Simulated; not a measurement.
# Fe2O4Ag2, PBE +U: a self-consistent calculation at fixed positions

Program: an electronic-structure code (development build), plane waves with its own PAW datasets. The cell matches entry 2105341 of the Crystallography Open Database, at 0.990 times its volume per atom.

## Input

Lengths are in Å, energies in eV and positions fractional. Keys for the starting density, mixing and convergence are left out.

```yaml
crystal:
  lattice:
    - [3.02893019, 0.0, 0.0]
    - [-1.51446509, 2.62312929, 0.0]
    - [0.0, 0.0, 12.35392882]
  atoms:
    - { symbol: Fe, position: [0.0, 0.0, 0.0] }
    - { symbol: Fe, position: [0.0, 0.0, 0.5] }
    - { symbol: O, position: [0.3333, 0.6667, 0.0833] }
    - { symbol: O, position: [0.6666, 0.3333, 0.5833] }
    - { symbol: O, position: [0.3333, 0.6667, 0.4167] }
    - { symbol: O, position: [0.6667, 0.3334, 0.9167] }
    - { symbol: Ag, position: [0.3333, 0.6667, 0.25] }
    - { symbol: Ag, position: [0.6666, 0.3333, 0.75] }
kpoints:
  mp_grid: { grid: [7, 7, 2], shift: [0.0, 0.0, 0.0] }
magnetization:
  spin_polarized: true
scf:
  occupations: { method: gaussian, width: 0.0575 }
hamiltonian:
  pseudopotentials: { kind: paw }
  xc: pbe
  hubbard:
    projectors: all-electron-ortho-atomic
    sites: [{ species: Fe, l: d, u_eff: 1.32 }]
basis:
  ecutwfc: 420
```

## Result

- Free energy: -26406.9981 eV per cell, -3300.8748 eV per atom (its zero depends on the PAW datasets)
- Energy extrapolated to zero smearing: -26406.9981 eV per cell
- Valence electrons: 94
- k-points at the start of the run: 50
- Spin: collinear
- Total spin moment of the cell: about 0.0 μB

Electrons near each atom are the smooth valence density's integral over a sphere (radii in Å: Fe 1.40, O 0.95, Ag 1.40). The spheres may overlap, only waves up to 11 Å⁻¹ are summed, and the values aren't ionic charges. The spin moments are the program's own, from other spheres that don't overlap.

| Atom | Electrons | Spin moment, μB |
|---|---|---|
| Fe 1 | 15.79 | -3.83 |
| Fe 2 | 15.79 | 3.83 |
| O 3 | 5.71 | -0.31 |
| O 4 | 5.71 | 0.31 |
| O 5 | 5.71 | 0.31 |
| O 6 | 5.71 | -0.31 |
| Ag 7 | 18.16 | 0.00 |
| Ag 8 | 18.16 | 0.00 |

Long-wave Fourier components of the smooth valence density, as its integral over the cell times exp(-iG·r), in electrons:

| h k l | d, Å | Re | Im |
|---|---|---|---|
| 0 0 2 | 6.177 | 6.01 | 0.00 |
| 0 0 4 | 3.088 | 39.5 | 0.00 |
| 1 0 0 | 2.623 | 1.23 | 0.00 |
| 1 -1 0 | 2.623 | 1.23 | -0.01 |
| 0 1 0 | 2.623 | 1.24 | 0.00 |
| 1 0 1 | 2.566 | -26.0 | -0.01 |
| 1 0 -1 | 2.566 | 26.0 | 0.01 |
| 1 -1 1 | 2.566 | 26.0 | 0.01 |
| 1 -1 -1 | 2.566 | -26.0 | -0.01 |
| 0 1 1 | 2.566 | 26.0 | 0.00 |
| 0 1 -1 | 2.566 | -26.0 | 0.00 |
| 1 0 2 | 2.414 | 26.2 | 0.00 |
| 1 0 -2 | 2.414 | 26.2 | 0.00 |
| 1 -1 2 | 2.414 | 26.2 | 0.00 |

This state isn't known to be the ground state.
